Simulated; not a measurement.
# Cu2W4, a composed functional +U: a self-consistent calculation at fixed positions

Program: an electronic-structure code (development build), plane waves with its own PAW datasets. The cell is a known structure type with other elements put in, at an estimated volume. It was generated, and needn't be a real material.

## Input

Lengths are in Å, energies in eV and positions fractional. Keys for the starting density, mixing and convergence are left out.

```yaml
crystal:
  lattice:
    - [5.27470879, 0.0, 0.0]
    - [0.0, 5.27470879, 0.0]
    - [0.0, 0.0, 3.49253732]
  atoms:
    - { symbol: Cu, position: [0.0, 0.0, 0.0] }
    - { symbol: Cu, position: [0.5, 0.5, 0.5] }
    - { symbol: W, position: [0.3051, 0.3051, 0.0] }
    - { symbol: W, position: [0.1949, 0.8051, 0.5] }
    - { symbol: W, position: [0.6949, 0.6949, 0.0] }
    - { symbol: W, position: [0.8051, 0.1949, 0.5] }
kpoints:
  mp_grid: { grid: [4, 4, 5], shift: [0.0, 0.0, 0.0] }
magnetization:
  spin_polarized: false
scf:
  occupations: { method: fermi_dirac }
  lower_state_search: "off"
hamiltonian:
  pseudopotentials: { kind: paw }
  xc: { exchange: { rpbe: 0.8, pbe: 0.2 }, correlation: lda }
  hubbard:
    projectors: all-electron-ortho-atomic
    sites:
      - { species: Cu, l: d, u_eff: 4.23 }
      - { species: W, l: d, u_eff: 0.98 }
basis:
  ecutwfc: 420
```

## Result

- Free energy: -55226.8832 eV per cell, -9204.4805 eV per atom (its zero depends on the PAW datasets)
- Energy extrapolated to zero smearing: -55226.8074 eV per cell
- Valence electrons: 94
- k-points at the start of the run: 18
- Spin: not polarised

Electrons near each atom are the smooth valence density's integral over a sphere (radii in Å: Cu 1.40, W 1.40). The spheres may overlap, only waves up to 11 Å⁻¹ are summed, and the values aren't ionic charges.

| Atom | Electrons |
|---|---|
| Cu 1 | 20.37 |
| Cu 2 | 20.37 |
| W 3 | 12.44 |
| W 4 | 12.44 |
| W 5 | 12.44 |
| W 6 | 12.44 |

Eigenvalues of the Hubbard occupation matrices (for one spin):

- Cu 1 3d: 0.93 0.94 0.97 0.97 0.97
- Cu 2 3d: 0.93 0.94 0.97 0.97 0.97
- W 3 5d: 0.43 0.49 0.55 0.55 0.57
- W 4 5d: 0.43 0.49 0.55 0.55 0.57
- W 5 5d: 0.43 0.49 0.55 0.55 0.57
- W 6 5d: 0.43 0.49 0.55 0.55 0.57

Long-wave Fourier components of the smooth valence density, as its integral over the cell times exp(-iG·r), in electrons:

| h k l | d, Å | Re | Im |
|---|---|---|---|
| 1 1 0 | 3.730 | 36.0 | 0.00 |
| 1 -1 0 | 3.730 | 36.0 | 0.00 |
| 0 1 1 | 2.912 | 19.2 | 0.00 |
| 0 1 -1 | 2.912 | 19.2 | 0.00 |
| 1 0 1 | 2.912 | 19.2 | 0.00 |
| 1 0 -1 | 2.912 | 19.2 | 0.00 |
| 0 2 0 | 2.637 | 8.35 | 0.00 |
| 2 0 0 | 2.637 | 8.35 | 0.00 |
| 1 1 1 | 2.549 | -20.9 | 0.00 |
| 1 1 -1 | 2.549 | -20.9 | 0.00 |
| 1 -1 1 | 2.549 | 20.9 | 0.00 |
| 1 -1 -1 | 2.549 | 20.9 | 0.00 |
| 1 2 0 | 2.359 | 12.5 | 0.00 |
| 1 -2 0 | 2.359 | -12.5 | 0.00 |

This state isn't known to be the ground state.
